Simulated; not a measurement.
# Ag4Ta2Se8K2, a composed functional: a self-consistent calculation at fixed positions

Program: an electronic-structure code (development build), plane waves with its own PAW datasets. The cell is strained, with displaced atoms. It was generated, and needn't be a real material.

## Input

Lengths are in Å, energies in eV and positions fractional. Keys for the starting density, mixing and convergence are left out.

```yaml
crystal:
  lattice:
    - [-7.695482, 0.028333, 0.004416]
    - [-0.00324, 0.021013, 5.629432]
    - [-0.03609, 9.319027, 2.84956]
  atoms:
    - { symbol: Ag, position: [0.755311, 0.807622, 0.22507] }
    - { symbol: Ag, position: [0.250732, 0.999018, 0.807123] }
    - { symbol: Ta, position: [0.756262, 0.314678, 0.205668] }
    - { symbol: Ta, position: [0.242466, 0.499811, 0.780378] }
    - { symbol: Se, position: [0.727386, 0.436622, 0.42215] }
    - { symbol: Se, position: [0.28237, 0.876141, 0.566056] }
    - { symbol: K, position: [0.754064, 0.839967, 0.652319] }
    - { symbol: K, position: [0.273477, 0.473034, 0.372059] }
    - { symbol: Se, position: [0.752272, 0.640366, 0.003192] }
    - { symbol: Se, position: [0.240042, 0.646824, 0.99402] }
    - { symbol: Ag, position: [0.008349, 0.389012, 0.995164] }
    - { symbol: Ag, position: [0.496737, 0.416396, 0.989771] }
    - { symbol: Se, position: [0.018747, 0.0566, 0.222905] }
    - { symbol: Se, position: [0.991524, 0.27118, 0.761865] }
    - { symbol: Se, position: [0.504549, 0.064109, 0.218104] }
    - { symbol: Se, position: [0.515767, 0.261791, 0.786942] }
kpoints:
  mp_grid: { grid: [3, 4, 2], shift: [0.0, 0.0, 0.5] }
magnetization:
  spin_polarized: false
scf:
  occupations: { method: fermi_dirac }
  lower_state_search: "off"
hamiltonian:
  pseudopotentials: { kind: paw }
  xc: { exchange: r2scan, correlation: pbe }
basis:
  ecutwfc: 500
```

## Result

- Free energy: -97213.5501 eV per cell, -6075.8469 eV per atom (its zero depends on the PAW datasets)
- Energy extrapolated to zero smearing: -97213.5500 eV per cell
- Valence electrons: 248
- k-points at the start of the run: 12
- Spin: not polarised

Electrons near each atom are the smooth valence density's integral over a sphere (radii in Å: Ag 1.40, Ta 1.40, Se 1.40, K 1.40). The spheres may overlap, only waves up to 11 Å⁻¹ are summed, and the values aren't ionic charges.

| Atom | Electrons |
|---|---|
| Ag 1 | 18.47 |
| Ag 2 | 18.50 |
| Ta 3 | 11.62 |
| Ta 4 | 11.43 |
| Se 5 | 15.26 |
| Se 6 | 15.09 |
| K 7 | 7.81 |
| K 8 | 7.81 |
| Se 9 | 15.60 |
| Se 10 | 15.68 |
| Ag 11 | 18.59 |
| Ag 12 | 18.59 |
| Se 13 | 15.28 |
| Se 14 | 15.30 |
| Se 15 | 15.36 |
| Se 16 | 15.28 |

Long-wave Fourier components of the smooth valence density, as its integral over the cell times exp(-iG·r), in electrons:

| h k l | d, Å | Re | Im |
|---|---|---|---|
| 0 0 1 | 9.308 | 53.7 | 1.11 |
| 1 0 0 | 7.695 | -3.57 | -0.08 |
| 1 0 1 | 5.952 | 55.5 | -2.24 |
| 1 0 -1 | 5.910 | -47.8 | -2.27 |
| 0 1 1 | 5.399 | -19.4 | -18.2 |
| 0 1 0 | 5.377 | -19.0 | -19.8 |
| 0 0 2 | 4.654 | -21.6 | 7.42 |
| 1 1 1 | 4.427 | -1.17 | 14.5 |
| 1 -1 -1 | 4.413 | 5.07 | 17.4 |
| 1 -1 0 | 4.410 | -2.15 | -15.4 |
| 1 1 0 | 4.405 | 3.58 | -18.3 |
| 0 1 2 | 4.185 | -44.7 | -0.23 |
| 0 1 -1 | 4.154 | -39.9 | -1.50 |
| 1 0 2 | 3.995 | 10.6 | -12.1 |

This state isn't known to be the ground state.
